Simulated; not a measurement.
# S, a composed functional: a self-consistent calculation at fixed positions

Program: an electronic-structure code (development build), plane waves with its own PAW datasets. The system is an isolated atom, molecule or cluster in a periodic box.

## Input

Lengths are in Å, energies in eV and positions fractional. Keys for the starting density, mixing and convergence are left out.

```yaml
crystal:
  lattice:
    - [9.360546, 0.0, 0.0]
    - [0.0, 10.278068, 0.0]
    - [0.0, 0.0, 11.393442]
  atoms:
    - { symbol: S, position: [0.259889, 0.131589, 0.696656] }
kpoints:
  mp_grid: { grid: [1, 1, 1], shift: [0.0, 0.0, 0.0] }
magnetization:
  spin_polarized: false
scf:
  occupations: { method: fermi_dirac, width: 0.0276 }
  lower_state_search: "off"
hamiltonian:
  pseudopotentials: { kind: paw }
  xc: { exchange: pbe, correlation: lyp }
basis:
  ecutwfc: 420
```

## Result

- Free energy: -899.5396 eV per cell, -899.5396 eV per atom (its zero depends on the PAW datasets)
- Energy extrapolated to zero smearing: -899.4869 eV per cell
- Valence electrons: 6
- k-points at the start of the run: 1
- Spin: not polarised

Electrons near each atom are the smooth valence density's integral over a sphere (radii in Å: S 1.32). The spheres may overlap, only waves up to 11 Å⁻¹ are summed, and the values aren't ionic charges.

| Atom | Electrons |
|---|---|
| S 1 | 4.67 |

Long-wave Fourier components of the smooth valence density, as its integral over the cell times exp(-iG·r), in electrons:

| h k l | d, Å | Re | Im |
|---|---|---|---|
| 0 0 1 | 11.393 | -1.85 | 5.31 |
| 0 1 0 | 10.278 | 3.75 | -4.07 |
| 1 0 0 | 9.361 | -0.34 | -5.44 |
| 0 1 1 | 7.632 | 2.45 | 4.58 |
| 0 1 -1 | 7.632 | -4.76 | -2.06 |
| 1 0 1 | 7.233 | 4.92 | 1.38 |
| 1 0 -1 | 7.233 | -4.71 | 1.98 |
| 1 1 0 | 6.921 | -3.91 | -3.17 |
| 1 -1 0 | 6.921 | 3.49 | -3.63 |
| 1 1 1 | 5.915 | 4.02 | -2.49 |
| 1 1 -1 | 5.915 | -1.61 | 4.45 |
| 1 -1 1 | 5.915 | 2.14 | 4.21 |
| 1 -1 -1 | 5.915 | -4.30 | -1.97 |
| 0 0 2 | 5.697 | -3.64 | -2.88 |

This state isn't known to be the ground state.
